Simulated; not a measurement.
# Fe2K2S4, r2SCAN: a self-consistent calculation at fixed positions

Program: an electronic-structure code (development build), plane waves with its own PAW datasets. The cell is a slab in vacuum. It was generated, and needn't be a real material.

## Input

Lengths are in Å, energies in eV and positions fractional. Keys for the starting density, mixing and convergence are left out.

```yaml
crystal:
  lattice:
    - [6.497959, 0.0, 0.0]
    - [1.406661, -5.367153, 0.0]
    - [0.0, 0.0, 17.104092]
  atoms:
    - { symbol: Fe, position: [0.493658, 0.052354, 0.317472], spin: 4.0 }
    - { symbol: Fe, position: [0.530449, 0.579365, 0.319082], spin: -4.0 }
    - { symbol: K, position: [0.050944, 0.947351, 0.203604] }
    - { symbol: K, position: [0.464033, 0.405034, 0.099795] }
    - { symbol: S, position: [0.252131, 0.963853, 0.021305] }
    - { symbol: S, position: [0.552429, 0.867728, 0.22386] }
    - { symbol: S, position: [0.242078, 0.417924, 0.295779] }
    - { symbol: S, position: [0.897508, 0.482597, 0.08613] }
kpoints:
  mp_grid: { grid: [3, 4, 1], shift: [0.0, 0.0, 0.0] }
magnetization:
  spin_polarized: true
scf:
  occupations: { method: fermi_dirac }
hamiltonian:
  pseudopotentials: { kind: paw }
  xc: r2scan
basis:
  ecutwfc: 500
```

## Result

- Free energy: -15678.3944 eV per cell, -1959.7993 eV per atom (its zero depends on the PAW datasets)
- Energy extrapolated to zero smearing: -15678.3317 eV per cell
- Valence electrons: 74
- k-points at the start of the run: 7
- Spin: collinear
- Total spin moment of the cell: about 2.0 μB

Electrons near each atom are the smooth valence density's integral over a sphere (radii in Å: Fe 1.40, K 1.40, S 1.32). The spheres may overlap, only waves up to 11 Å⁻¹ are summed, and the values aren't ionic charges. The spin moments are the program's own, from other spheres that don't overlap.

| Atom | Electrons | Spin moment, μB |
|---|---|---|
| Fe 1 | 15.89 | 2.52 |
| Fe 2 | 15.17 | -3.25 |
| K 3 | 7.81 | 0.00 |
| K 4 | 7.82 | 0.01 |
| S 5 | 4.87 | 1.27 |
| S 6 | 5.75 | 0.02 |
| S 7 | 5.31 | -0.03 |
| S 8 | 4.94 | 1.00 |

Long-wave Fourier components of the smooth valence density, as its integral over the cell times exp(-iG·r), in electrons:

| h k l | d, Å | Re | Im |
|---|---|---|---|
| 0 0 1 | 17.104 | 6.74 | -57.4 |
| 0 0 2 | 8.552 | -26.0 | 5.67 |
| 1 0 0 | 6.286 | -29.4 | -7.47 |
| 1 0 1 | 5.900 | 6.91 | 22.2 |
| 1 0 -1 | 5.900 | 14.2 | -29.2 |
| 0 0 3 | 5.701 | 25.1 | 6.52 |
| 0 1 0 | 5.367 | 0.75 | 2.27 |
| 0 1 1 | 5.121 | 1.94 | -3.05 |
| 0 1 -1 | 5.121 | -3.86 | -0.43 |
| 1 0 2 | 5.065 | 16.1 | -20.3 |
| 1 0 -2 | 5.065 | 16.1 | 19.0 |
| 1 1 0 | 4.714 | 0.25 | -5.44 |
| 0 1 2 | 4.546 | -7.53 | -2.60 |
| 0 1 -2 | 4.546 | -3.36 | -6.83 |

A later search on this cell and these settings reached a state 5.9 meV per atom lower, so the state above isn't the ground state.
